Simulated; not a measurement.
# NiHf9, r2SCAN: a self-consistent calculation at fixed positions

Program: an electronic-structure code (development build), plane waves with its own PAW datasets. The system is an isolated atom, molecule or cluster in a periodic box.

## Input

Lengths are in Å, energies in eV and positions fractional. Keys for the starting density, mixing and convergence are left out.

```yaml
crystal:
  lattice:
    - [13.631262, 0.0, 0.0]
    - [0.0, 15.022333, 0.0]
    - [0.0, 0.0, 13.435971]
  atoms:
    - { symbol: Ni, position: [0.511619284, 0.498717817, 0.496528341] }
    - { symbol: Hf, position: [0.664388732, 0.469708657, 0.380808004] }
    - { symbol: Hf, position: [0.685036722, 0.462182078, 0.5867754] }
    - { symbol: Hf, position: [0.543323782, 0.578290225, 0.670691956] }
    - { symbol: Hf, position: [0.478349209, 0.419754435, 0.319541255] }
    - { symbol: Hf, position: [0.352303123, 0.524231953, 0.616711172] }
    - { symbol: Hf, position: [0.336367765, 0.53413468, 0.404052576] }
    - { symbol: Hf, position: [0.37923504, 0.71420238, 0.339098408] }
    - { symbol: Hf, position: [0.645822264, 0.28579762, 0.65657995] }
    - { symbol: Hf, position: [0.314963278, 0.350040436, 0.680458745] }
kpoints:
  mp_grid: { grid: [1, 1, 1], shift: [0.0, 0.0, 0.0] }
magnetization:
  spin_polarized: false
scf:
  occupations: { method: fermi_dirac }
  lower_state_search: "off"
hamiltonian:
  pseudopotentials: { kind: paw }
  xc: r2scan
basis:
  ecutwfc: 500
```

## Result

- Free energy: -147404.8451 eV per cell, -14740.4845 eV per atom (its zero depends on the PAW datasets)
- Energy extrapolated to zero smearing: -147404.3914 eV per cell
- Valence electrons: 252
- k-points at the start of the run: 1
- Spin: not polarised

Electrons near each atom are the smooth valence density's integral over a sphere (radii in Å: Ni 1.38, Hf 1.40). The spheres may overlap, only waves up to 11 Å⁻¹ are summed, and the values aren't ionic charges.

| Atom | Electrons |
|---|---|
| Ni 1 | 17.69 |
| Hf 2 | 23.94 |
| Hf 3 | 24.01 |
| Hf 4 | 23.88 |
| Hf 5 | 23.90 |
| Hf 6 | 24.00 |
| Hf 7 | 23.94 |
| Hf 8 | 23.66 |
| Hf 9 | 23.67 |
| Hf 10 | 23.70 |

Long-wave Fourier components of the smooth valence density, as its integral over the cell times exp(-iG·r), in electrons:

| h k l | d, Å | Re | Im |
|---|---|---|---|
| 0 1 0 | 15.022 | -189 | -22.6 |
| 1 0 0 | 13.631 | -163 | -12.9 |
| 0 0 1 | 13.436 | -159 | 20.0 |
| 1 1 0 | 10.095 | 153 | 11.7 |
| 1 -1 0 | 10.095 | 93.4 | 0.36 |
| 0 1 1 | 10.015 | 164 | -0.98 |
| 0 1 -1 | 10.015 | 88.5 | 20.9 |
| 1 0 1 | 9.569 | 85.6 | -1.81 |
| 1 0 -1 | 9.569 | 116 | 5.68 |
| 1 1 1 | 8.071 | -117 | -15.4 |
| 1 1 -1 | 8.071 | -88.4 | 12.1 |
| 1 -1 1 | 8.071 | -46.2 | 20.5 |
| 1 -1 -1 | 8.071 | -69.4 | -16.7 |
| 0 2 0 | 7.511 | 81.8 | 26.2 |

This state isn't known to be the ground state.
